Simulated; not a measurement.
# Ba4Sb4Zn2, r2SCAN: a self-consistent calculation at fixed positions

Program: an electronic-structure code (development build), plane waves with its own PAW datasets. The cell is disordered. It was generated, and needn't be a real material.

## Input

Lengths are in Å, energies in eV and positions fractional. Keys for the starting density, mixing and convergence are left out.

```yaml
crystal:
  lattice:
    - [6.651493, 1.496061, -0.041739]
    - [0.512114, 7.824265, 0.853297]
    - [-0.555603, -0.210492, 7.822125]
  atoms:
    - { symbol: Ba, position: [0.001517, 0.343384, 0.386128] }
    - { symbol: Ba, position: [0.927084, 0.614944, 0.908834] }
    - { symbol: Ba, position: [0.152961, 0.796672, 0.314323] }
    - { symbol: Ba, position: [0.58453, 0.057399, 0.394239] }
    - { symbol: Sb, position: [0.187394, 0.976239, 0.696455] }
    - { symbol: Sb, position: [0.416522, 0.675934, 0.96292] }
    - { symbol: Sb, position: [0.583751, 0.046028, 0.919681] }
    - { symbol: Sb, position: [0.144346, 0.155181, 0.014073] }
    - { symbol: Zn, position: [0.323746, 0.489606, 0.670041] }
    - { symbol: Zn, position: [0.619384, 0.632705, 0.543439] }
kpoints:
  mp_grid: { grid: [3, 3, 3], shift: [0.0, 0.0, 0.5] }
magnetization:
  spin_polarized: false
scf:
  occupations: { method: fermi_dirac }
  lower_state_search: "off"
hamiltonian:
  pseudopotentials: { kind: paw }
  xc: r2scan
basis:
  ecutwfc: 500
```

## Result

- Free energy: -56507.6367 eV per cell, -5650.7637 eV per atom (its zero depends on the PAW datasets)
- Energy extrapolated to zero smearing: -56507.4994 eV per cell
- Valence electrons: 124
- k-points at the start of the run: 14
- Spin: not polarised

Electrons near each atom are the smooth valence density's integral over a sphere (radii in Å: Ba 1.40, Sb 1.40, Zn 1.40). The spheres may overlap, only waves up to 11 Å⁻¹ are summed, and the values aren't ionic charges.

| Atom | Electrons |
|---|---|
| Ba 1 | 7.36 |
| Ba 2 | 7.36 |
| Ba 3 | 7.38 |
| Ba 4 | 7.32 |
| Sb 5 | 13.05 |
| Sb 6 | 13.06 |
| Sb 7 | 12.96 |
| Sb 8 | 13.07 |
| Zn 9 | 11.00 |
| Zn 10 | 11.01 |

Long-wave Fourier components of the smooth valence density, as its integral over the cell times exp(-iG·r), in electrons:

| h k l | d, Å | Re | Im |
|---|---|---|---|
| 0 0 1 | 7.777 | 9.28 | 21.0 |
| 0 1 0 | 7.530 | 8.61 | 10.2 |
| 1 0 0 | 6.507 | -10.5 | -24.1 |
| 1 1 0 | 5.824 | 0.14 | -17.9 |
| 0 1 1 | 5.714 | 5.95 | -4.82 |
| 1 0 -1 | 5.276 | -11.1 | 4.27 |
| 0 1 -1 | 5.149 | 19.1 | -1.58 |
| 1 0 1 | 4.746 | 8.72 | -17.2 |
| 1 1 -1 | 4.697 | -7.12 | -4.59 |
| 1 1 1 | 4.627 | -5.72 | 3.30 |
| 1 -1 0 | 4.343 | 3.33 | 9.38 |
| 1 -1 -1 | 4.023 | -6.84 | -3.76 |
| 0 0 2 | 3.888 | 21.3 | 9.83 |
| 0 2 0 | 3.765 | 15.5 | -29.9 |

This state isn't known to be the ground state.
